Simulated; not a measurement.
# H2Fe4S6, r2SCAN: a self-consistent calculation at fixed positions

Program: an electronic-structure code (development build), plane waves with its own PAW datasets. The cell is a known structure type with other elements put in, at an estimated volume. It was generated, and needn't be a real material.

## Input

Lengths are in Å, energies in eV and positions fractional. Keys for the starting density, mixing and convergence are left out.

```yaml
crystal:
  lattice:
    - [4.224543, 5.140209, 0.0]
    - [4.224543, -5.140209, 0.0]
    - [0.0, 0.0, -4.865682]
  atoms:
    - { symbol: H, position: [0.6684, 0.3316, 0.75] }
    - { symbol: H, position: [0.3316, 0.6684, 0.25] }
    - { symbol: Fe, position: [0.8582, 0.8582, 0.0] }
    - { symbol: Fe, position: [0.1418, 0.1418, 0.5] }
    - { symbol: Fe, position: [0.1418, 0.1418, 0.0] }
    - { symbol: Fe, position: [0.8582, 0.8582, 0.5] }
    - { symbol: S, position: [0.1155, 0.8845, 0.75] }
    - { symbol: S, position: [0.8845, 0.1155, 0.25] }
    - { symbol: S, position: [0.6234, 0.837, 0.75] }
    - { symbol: S, position: [0.3766, 0.163, 0.25] }
    - { symbol: S, position: [0.837, 0.6234, 0.25] }
    - { symbol: S, position: [0.163, 0.3766, 0.75] }
kpoints:
  mp_grid: { grid: [3, 3, 4], shift: [0.0, 0.0, 0.0] }
magnetization:
  spin_polarized: false
scf:
  occupations: { method: fermi_dirac }
  lower_state_search: "off"
hamiltonian:
  pseudopotentials: { kind: paw }
  xc: r2scan
basis:
  ecutwfc: 500
```

## Result

- Free energy: -23405.5576 eV per cell, -1950.4631 eV per atom (its zero depends on the PAW datasets)
- Energy extrapolated to zero smearing: -23405.4126 eV per cell
- Valence electrons: 102
- k-points at the start of the run: 12
- Spin: not polarised

Electrons near each atom are the smooth valence density's integral over a sphere (radii in Å: H 0.66, Fe 1.40, S 1.32). The spheres may overlap, only waves up to 11 Å⁻¹ are summed, and the values aren't ionic charges.

| Atom | Electrons |
|---|---|
| H 1 | 0.47 |
| H 2 | 0.47 |
| Fe 3 | 17.44 |
| Fe 4 | 17.44 |
| Fe 5 | 17.44 |
| Fe 6 | 17.44 |
| S 7 | 6.03 |
| S 8 | 6.03 |
| S 9 | 5.73 |
| S 10 | 5.73 |
| S 11 | 5.73 |
| S 12 | 5.73 |

Long-wave Fourier components of the smooth valence density, as its integral over the cell times exp(-iG·r), in electrons:

| h k l | d, Å | Re | Im |
|---|---|---|---|
| 0 1 0 | 6.527 | 41.6 | 0.00 |
| 1 0 0 | 6.527 | 41.6 | 0.00 |
| 1 -1 0 | 5.140 | 60.5 | 0.00 |
| 1 1 0 | 4.224 | -16.7 | 0.00 |
| 0 1 1 | 3.901 | -4.43 | 0.00 |
| 0 1 -1 | 3.901 | 4.43 | 0.00 |
| 1 0 1 | 3.901 | 4.43 | 0.00 |
| 1 0 -1 | 3.901 | -4.43 | 0.00 |
| 1 -1 1 | 3.534 | -4.80 | 0.00 |
| 1 -1 -1 | 3.534 | 4.80 | 0.00 |
| 0 2 0 | 3.264 | -12.8 | 0.00 |
| 2 0 0 | 3.264 | -12.8 | 0.00 |
| 1 -2 0 | 3.176 | 28.6 | 0.00 |
| 2 -1 0 | 3.176 | 28.6 | 0.00 |

This state isn't known to be the ground state.
